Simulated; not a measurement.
# Na4Au2Sb2, revPBE +U: a self-consistent calculation at fixed positions

Program: an electronic-structure code (development build), plane waves with its own PAW datasets. The cell is a known structure type with other elements put in, then strained and with its atoms displaced. It was generated, and needn't be a real material.

## Input

Lengths are in Å, energies in eV and positions fractional. Keys for the starting density, mixing and convergence are left out.

```yaml
crystal:
  lattice:
    - [4.738576, 3.974734, 0.029521]
    - [4.720346, -3.953299, 0.067745]
    - [-0.06043, 0.027922, -5.868321]
  atoms:
    - { symbol: Na, position: [0.708897, 0.993064, 0.764522] }
    - { symbol: Na, position: [0.374653, 0.097211, 0.25498] }
    - { symbol: Na, position: [0.945211, 0.666105, 0.285737] }
    - { symbol: Na, position: [0.040546, 0.27579, 0.778444] }
    - { symbol: Au, position: [0.456481, 0.483585, 0.00118] }
    - { symbol: Au, position: [0.482772, 0.465827, 0.494773] }
    - { symbol: Sb, position: [0.209443, 0.808617, 0.803344] }
    - { symbol: Sb, position: [0.846194, 0.235227, 0.285843] }
kpoints:
  mp_grid: { grid: [3, 3, 3], shift: [0.0, 0.0, 0.0] }
magnetization:
  spin_polarized: false
scf:
  occupations: { method: fermi_dirac }
  lower_state_search: "off"
hamiltonian:
  pseudopotentials: { kind: paw }
  xc: revpbe
  hubbard:
    projectors: all-electron-ortho-atomic
    sites: [{ species: Au, l: d, u_eff: 1.95 }]
basis:
  ecutwfc: 420
```

## Result

- Free energy: -45255.8610 eV per cell, -5656.9826 eV per atom (its zero depends on the PAW datasets)
- Energy extrapolated to zero smearing: -45255.8527 eV per cell
- Valence electrons: 104
- k-points at the start of the run: 14
- Spin: not polarised

Electrons near each atom are the smooth valence density's integral over a sphere (radii in Å: Na 1.40, Au 1.40, Sb 1.40). The spheres may overlap, only waves up to 11 Å⁻¹ are summed, and the values aren't ionic charges.

| Atom | Electrons |
|---|---|
| Na 1 | 8.22 |
| Na 2 | 8.28 |
| Na 3 | 8.25 |
| Na 4 | 8.27 |
| Au 5 | 17.82 |
| Au 6 | 17.79 |
| Sb 7 | 13.14 |
| Sb 8 | 13.14 |

Eigenvalues of the Hubbard occupation matrices (for one spin):

- Au 5 5d: 0.95 0.98 0.99 0.99 0.99
- Au 6 5d: 0.95 0.98 0.99 0.99 0.99

Long-wave Fourier components of the smooth valence density, as the integral over the cell of the density times exp(-iG·r), in electrons:

| h k l | d, Å | Re | Im |
|---|---|---|---|
| 1 0 0 | 6.090 | -14.5 | -5.47 |
| 0 1 0 | 6.061 | -17.9 | -11.4 |
| 0 0 1 | 5.867 | 1.49 | -1.04 |
| 1 1 0 | 4.729 | 32.5 | 7.44 |
| 0 1 -1 | 4.260 | 14.1 | -2.20 |
| 1 0 -1 | 4.238 | -11.5 | -8.75 |
| 1 0 1 | 4.213 | 10.7 | -7.49 |
| 0 1 1 | 4.173 | -9.99 | 12.2 |
| 1 -1 0 | 3.964 | 7.60 | 1.54 |
| 1 1 -1 | 3.719 | 2.60 | -7.89 |
| 1 1 1 | 3.645 | 1.06 | 7.63 |
| 1 -1 1 | 3.299 | -16.1 | 4.76 |
| 1 -1 -1 | 3.270 | 14.7 | 2.92 |
| 2 0 0 | 3.045 | 16.0 | 17.2 |

This state isn't known to be the ground state.
